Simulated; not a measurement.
# Zr2Au, HSE06 with spin-orbit coupling: a self-consistent calculation at fixed positions

Program: an electronic-structure code (development build), plane waves with its own PAW datasets. The cell is a known structure type with other elements put in, at an estimated volume. It was generated, and needn't be a real material.

## Input

Lengths are in Å, energies in eV and positions fractional. Keys for the starting density, mixing and convergence are left out.

```yaml
crystal:
  lattice:
    - [0.0, 3.126497, 0.0]
    - [3.126497, 0.0, 0.0]
    - [1.563249, 1.563249, -5.615338]
  atoms:
    - { symbol: Zr, position: [0.34, 0.34, 0.32] }
    - { symbol: Zr, position: [0.66, 0.66, 0.68] }
    - { symbol: Au, position: [0.0, 0.0, 0.0] }
kpoints:
  mp_grid: { grid: [4, 4, 2], shift: [0, 0, 0] }
magnetization:
  noncollinear: true
  spin_orbit: true
scf:
  occupations: { method: fermi_dirac }
hamiltonian:
  pseudopotentials: { kind: paw_fr }
  xc: hse06
basis:
  ecutwfc: 420
```

## Result

The hybrid ran on the mesh above. Its free energy and density were then corrected to a 6×6×3 mesh, by adding the change that a PBE run showed between the two meshes.

- Free energy: -21536.7532 eV per cell, -7178.9177 eV per atom (its zero depends on the PAW datasets)
- Valence electrons: 43
- k-points at the start of the run: 14
- Spin: spinor wavefunctions, with every site's spin moment under 0.01 μB

Electrons near each atom are the smooth valence density's integral over a sphere (radii in Å: Zr 1.40, Au 1.40). The spheres may overlap, only waves up to 11 Å⁻¹ are summed, and the values aren't ionic charges.

| Atom | Electrons |
|---|---|
| Zr 1 | 10.21 |
| Zr 2 | 10.21 |
| Au 3 | 18.20 |

Long-wave Fourier components of the smooth valence density, as its integral over the cell times exp(-iG·r), in electrons:

| h k l | d, Å | Re | Im |
|---|---|---|---|
| 0 0 1 | 5.615 | 8.16 | 0.00 |
| 0 1 0 | 3.012 | 5.44 | 0.00 |
| 0 1 1 | 3.012 | 5.44 | 0.00 |
| 1 0 1 | 3.012 | 5.44 | 0.00 |
| 1 0 0 | 3.012 | 5.44 | 0.00 |
| 0 0 2 | 2.808 | 4.19 | 0.00 |
| 0 1 2 | 2.400 | 17.7 | 0.00 |
| 0 1 -1 | 2.400 | 17.8 | 0.00 |
| 1 0 2 | 2.400 | 17.7 | 0.00 |
| 1 0 -1 | 2.400 | 17.8 | 0.00 |
| 1 -1 0 | 2.211 | 15.8 | 0.00 |
| 1 1 1 | 2.211 | 15.8 | 0.00 |
| 1 -1 1 | 2.057 | 4.57 | 0.00 |
| 1 -1 -1 | 2.057 | 4.57 | 0.00 |

This state isn't known to be the ground state.
